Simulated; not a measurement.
# Sb2N2Zr2, PBE: a self-consistent calculation at fixed positions

Program: an electronic-structure code (development build), plane waves with its own PAW datasets. The cell is a known structure type with other elements put in, then strained and with its atoms displaced. It was generated, and needn't be a real material.

## Input

Lengths are in Å, energies in eV and positions fractional. Keys for the starting density, mixing and convergence are left out.

```yaml
crystal:
  lattice:
    - [1.805638, 3.099957, -0.023584]
    - [-1.854697, 3.128282, -0.05073]
    - [0.085832, -2.185894, 9.258571]
  atoms:
    - { symbol: Sb, position: [0.388486, 0.386266, 0.154457] }
    - { symbol: Sb, position: [0.694117, 0.55317, 0.853557] }
    - { symbol: "N", position: [0.195549, 0.22541, 0.618604] }
    - { symbol: "N", position: [0.770959, 0.790324, 0.393329] }
    - { symbol: Zr, position: [0.141217, 0.070904, 0.340783] }
    - { symbol: Zr, position: [0.888018, 0.875293, 0.6299] }
kpoints:
  mp_grid: { grid: [6, 6, 2], shift: [0.5, 0.0, 0.5] }
magnetization:
  spin_polarized: false
scf:
  occupations: { method: methfessel_paxton, width: 0.0114 }
  lower_state_search: "off"
hamiltonian:
  pseudopotentials: { kind: paw }
  xc: pbe
basis:
  ecutwfc: 420
```

## Result

- Free energy: -22107.2999 eV per cell, -3684.5500 eV per atom (its zero depends on the PAW datasets)
- Energy extrapolated to zero smearing: -22107.2998 eV per cell
- Valence electrons: 64
- k-points at the start of the run: 36
- Spin: not polarised

Electrons near each atom are the smooth valence density's integral over a sphere (radii in Å: Sb 1.40, N 1.02, Zr 1.40). The spheres may overlap, only waves up to 11 Å⁻¹ are summed, and the values aren't ionic charges.

| Atom | Electrons |
|---|---|
| Sb 1 | 13.29 |
| Sb 2 | 13.07 |
| N 3 | 4.99 |
| N 4 | 5.01 |
| Zr 5 | 10.58 |
| Zr 6 | 10.56 |

Long-wave Fourier components of the smooth valence density, as its integral over the cell times exp(-iG·r), in electrons:

| h k l | d, Å | Re | Im |
|---|---|---|---|
| 0 0 1 | 9.231 | -4.30 | -1.42 |
| 0 0 2 | 4.615 | -10.2 | -0.55 |
| 0 1 0 | 3.147 | -3.94 | -1.38 |
| 1 0 0 | 3.115 | 0.25 | 2.07 |
| 0 1 -1 | 3.113 | -8.09 | -0.38 |
| 1 1 -1 | 3.102 | -2.36 | 0.79 |
| 0 0 3 | 3.077 | -2.83 | 3.97 |
| 1 0 -1 | 3.056 | 1.71 | -2.50 |
| 1 1 0 | 3.022 | -2.86 | -0.30 |
| 1 1 -2 | 2.865 | -25.9 | 1.75 |
| 0 1 1 | 2.860 | -22.4 | -5.57 |
| 1 0 1 | 2.856 | -24.5 | 4.97 |
| 0 1 -2 | 2.785 | 10.4 | 3.23 |
| 1 0 -2 | 2.727 | 12.8 | 0.44 |

This state isn't known to be the ground state.
